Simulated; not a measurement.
# Cr2, PBEsol with spin-orbit coupling: a self-consistent calculation at fixed positions

Program: an electronic-structure code (development build), plane waves with its own PAW datasets. The cell is a known structure type with other elements put in, at an estimated volume. It was generated, and needn't be a real material.

## Input

Lengths are in Å, energies in eV and positions fractional. Keys for the starting density, mixing and convergence are left out.

```yaml
crystal:
  lattice:
    - [-2.868104, 2.868104, 2.868104]
    - [1.434052, -1.434052, 1.434052]
    - [1.434052, 1.434052, -1.434052]
  atoms:
    - { symbol: Cr, position: [0.0, 0.0, 0.0], spin: 1.98, spin_axis: [0.0, 0.0, 1.0] }
    - { symbol: Cr, position: [0.5, 0.0, 0.0], spin: 1.98, spin_axis: [0.86603, 0.0, 0.5] }
kpoints:
  mp_grid: { grid: [5, 9, 9], shift: [0.0, 0.5, 0.5] }
magnetization:
  noncollinear: true
  spin_orbit: true
scf:
  occupations: { method: gaussian, width: 0.2326 }
hamiltonian:
  pseudopotentials: { kind: paw_fr }
  xc: pbesol
basis:
  ecutwfc: 420
```

## Result

The moments were held by a constraint that the input above leaves out: spin_locking {"lock_directions": true}.

- Free energy: -6698.5491 eV per cell, -3349.2746 eV per atom (its zero depends on the PAW datasets)
- Energy extrapolated to zero smearing: -6698.5226 eV per cell
- Valence electrons: 28
- k-points at the start of the run: 203
- Spin: spinor wavefunctions, with every site's spin moment under 0.01 μB

Electrons near each atom are the smooth valence density's integral over a sphere (radii in Å: Cr 1.40). The spheres may overlap, only waves up to 11 Å⁻¹ are summed, and the values aren't ionic charges.

| Atom | Electrons |
|---|---|
| Cr 1 | 13.93 |
| Cr 2 | 13.93 |

Long-wave Fourier components of the smooth valence density, as its integral over the cell times exp(-iG·r), in electrons:

| h k l | d, Å | Re | Im |
|---|---|---|---|
| 0 0 1 | 2.028 | 13.2 | 0.00 |
| 0 1 0 | 2.028 | 13.2 | 0.00 |
| 0 1 -1 | 2.028 | 13.2 | 0.00 |
| 2 0 0 | 2.028 | 13.2 | 0.00 |
| 2 0 -1 | 2.028 | 13.2 | 0.00 |
| 2 -1 0 | 2.028 | 13.2 | 0.00 |
| 2 1 -1 | 1.434 | 8.14 | 0.00 |
| 2 -1 1 | 1.434 | 8.14 | 0.00 |
| 2 -1 -1 | 1.434 | 8.14 | 0.00 |
| 0 2 -1 | 1.171 | 5.32 | 0.00 |
| 2 1 0 | 1.171 | 5.32 | 0.00 |
| 2 1 -2 | 1.171 | 5.32 | 0.00 |
| 4 0 -1 | 1.171 | 5.32 | 0.00 |
| 0 1 1 | 1.171 | 5.32 | 0.00 |
